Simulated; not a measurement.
# ONH3, r2SCAN: a self-consistent calculation at fixed positions

Program: an electronic-structure code (development build), plane waves with its own PAW datasets. The system is an isolated atom, molecule or cluster in a periodic box.

## Input

Lengths are in Å, energies in eV and positions fractional. Keys for the starting density, mixing and convergence are left out.

```yaml
crystal:
  lattice:
    - [11.449356, 0.0, 0.0]
    - [0.0, 11.83371, 0.0]
    - [0.0, 0.0, 11.477002]
  atoms:
    - { symbol: O, position: [0.566000805, 0.516658453, 0.432953763] }
    - { symbol: "N", position: [0.521162972, 0.420645228, 0.475669871] }
    - { symbol: H, position: [0.516152093, 0.580096927, 0.467193632] }
    - { symbol: H, position: [0.521071839, 0.423034862, 0.567046237] }
    - { symbol: H, position: [0.433999195, 0.419903073, 0.448889148] }
kpoints:
  mp_grid: { grid: [1, 1, 1], shift: [0.0, 0.0, 0.0] }
magnetization:
  spin_polarized: false
scf:
  occupations: { method: fermi_dirac, width: 0.0849 }
  lower_state_search: "off"
hamiltonian:
  pseudopotentials: { kind: paw }
  xc: r2scan
basis:
  ecutwfc: 500
```

## Result

- Free energy: -999.0833 eV per cell, -199.8167 eV per atom (its zero depends on the PAW datasets)
- Energy extrapolated to zero smearing: -999.0833 eV per cell
- Valence electrons: 14
- k-points at the start of the run: 1
- Spin: not polarised

Electrons near each atom are the smooth valence density's integral over a sphere (radii in Å: O 0.95, N 1.02, H 0.66). The spheres may overlap, only waves up to 11 Å⁻¹ are summed, and the values aren't ionic charges.

| Atom | Electrons |
|---|---|
| O 1 | 6.02 |
| N 2 | 5.62 |
| H 3 | 0.94 |
| H 4 | 0.93 |
| H 5 | 0.94 |

Long-wave Fourier components of the smooth valence density, as its integral over the cell times exp(-iG·r), in electrons:

| h k l | d, Å | Re | Im |
|---|---|---|---|
| 0 1 0 | 11.834 | -12.6 | -2.26 |
| 0 0 1 | 11.477 | -12.9 | -3.40 |
| 1 0 0 | 11.449 | -12.9 | 3.06 |
| 0 1 1 | 8.239 | 11.6 | 5.36 |
| 0 1 -1 | 8.239 | 11.6 | -1.00 |
| 1 1 0 | 8.228 | 11.6 | -0.70 |
| 1 -1 0 | 8.228 | 11.7 | -5.08 |
| 1 0 1 | 8.106 | 12.9 | 0.31 |
| 1 0 -1 | 8.106 | 10.9 | -5.84 |
| 1 1 1 | 6.687 | -11.6 | -2.26 |
| 1 1 -1 | 6.687 | -9.74 | 3.24 |
| 1 -1 1 | 6.687 | -11.8 | 1.72 |
| 1 -1 -1 | 6.687 | -9.78 | 7.70 |
| 0 2 0 | 5.917 | 9.23 | 3.40 |

This state isn't known to be the ground state.
